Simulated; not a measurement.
# Cs2Hf2Cu2S6, PBEsol: a self-consistent calculation at fixed positions

Program: an electronic-structure code (development build), plane waves with its own PAW datasets. The cell is a known structure type with other elements put in, then strained and with its atoms displaced. It was generated, and needn't be a real material.

## Input

Lengths are in Å, energies in eV and positions fractional. Keys for the starting density, mixing and convergence are left out.

```yaml
crystal:
  lattice:
    - [4.106447, 0.003067, 0.000351]
    - [2.047407, -7.764579, 0.017137]
    - [-0.000907, 0.023087, -10.535719]
  atoms:
    - { symbol: Cs, position: [0.742245, 0.516566, 0.754869] }
    - { symbol: Cs, position: [0.217563, 0.490971, 0.255543] }
    - { symbol: Hf, position: [0.020156, 0.99613, 0.005487] }
    - { symbol: Hf, position: [0.01633, 0.986292, 0.506574] }
    - { symbol: Cu, position: [0.488227, 0.062351, 0.73837] }
    - { symbol: Cu, position: [0.529271, 0.914269, 0.251734] }
    - { symbol: S, position: [0.058676, 0.892578, 0.74669] }
    - { symbol: S, position: [0.95193, 0.101177, 0.250731] }
    - { symbol: S, position: [0.394558, 0.219083, 0.948408] }
    - { symbol: S, position: [0.620426, 0.776643, 0.44902] }
    - { symbol: S, position: [0.632426, 0.76992, 0.063574] }
    - { symbol: S, position: [0.36761, 0.225253, 0.552174] }
kpoints:
  mp_grid: { grid: [5, 3, 2], shift: [0.5, 0.5, 0.5] }
magnetization:
  spin_polarized: false
scf:
  occupations: { method: gaussian, width: 0.0424 }
  lower_state_search: "off"
hamiltonian:
  pseudopotentials: { kind: paw }
  xc: pbesol
basis:
  ecutwfc: 420
```

## Result

- Free energy: -60867.8187 eV per cell, -5072.3182 eV per atom (its zero depends on the PAW datasets)
- Energy extrapolated to zero smearing: -60867.8187 eV per cell
- Valence electrons: 144
- k-points at the start of the run: 15
- Spin: not polarised

Electrons near each atom are the smooth valence density's integral over a sphere (radii in Å: Cs 1.40, Hf 1.40, Cu 1.40, S 1.32). The spheres may overlap, only waves up to 11 Å⁻¹ are summed, and the values aren't ionic charges.

| Atom | Electrons |
|---|---|
| Cs 1 | 6.67 |
| Cs 2 | 6.68 |
| Hf 3 | 23.55 |
| Hf 4 | 23.61 |
| Cu 5 | 18.48 |
| Cu 6 | 18.56 |
| S 7 | 5.32 |
| S 8 | 5.28 |
| S 9 | 5.24 |
| S 10 | 5.32 |
| S 11 | 5.29 |
| S 12 | 5.25 |

Long-wave Fourier components of the smooth valence density, as its integral over the cell times exp(-iG·r), in electrons:

| h k l | d, Å | Re | Im |
|---|---|---|---|
| 0 0 1 | 10.536 | -1.88 | -0.25 |
| 0 1 0 | 7.766 | 77.5 | 5.54 |
| 0 1 -1 | 6.264 | -16.6 | -2.33 |
| 0 1 1 | 6.238 | 13.8 | 0.11 |
| 0 0 2 | 5.268 | 2.97 | -5.49 |
| 0 1 -2 | 4.368 | 18.1 | 5.07 |
| 0 1 2 | 4.351 | 17.4 | -6.40 |
| 1 0 0 | 3.971 | 4.69 | -2.71 |
| 1 1 0 | 3.969 | 2.87 | -3.11 |
| 0 2 0 | 3.883 | 54.7 | 6.39 |
| 1 0 1 | 3.717 | 2.27 | -0.70 |
| 1 1 -1 | 3.715 | 8.53 | -2.83 |
| 1 0 -1 | 3.715 | -0.29 | 1.54 |
| 1 1 1 | 3.712 | -5.79 | -0.67 |

This state isn't known to be the ground state.
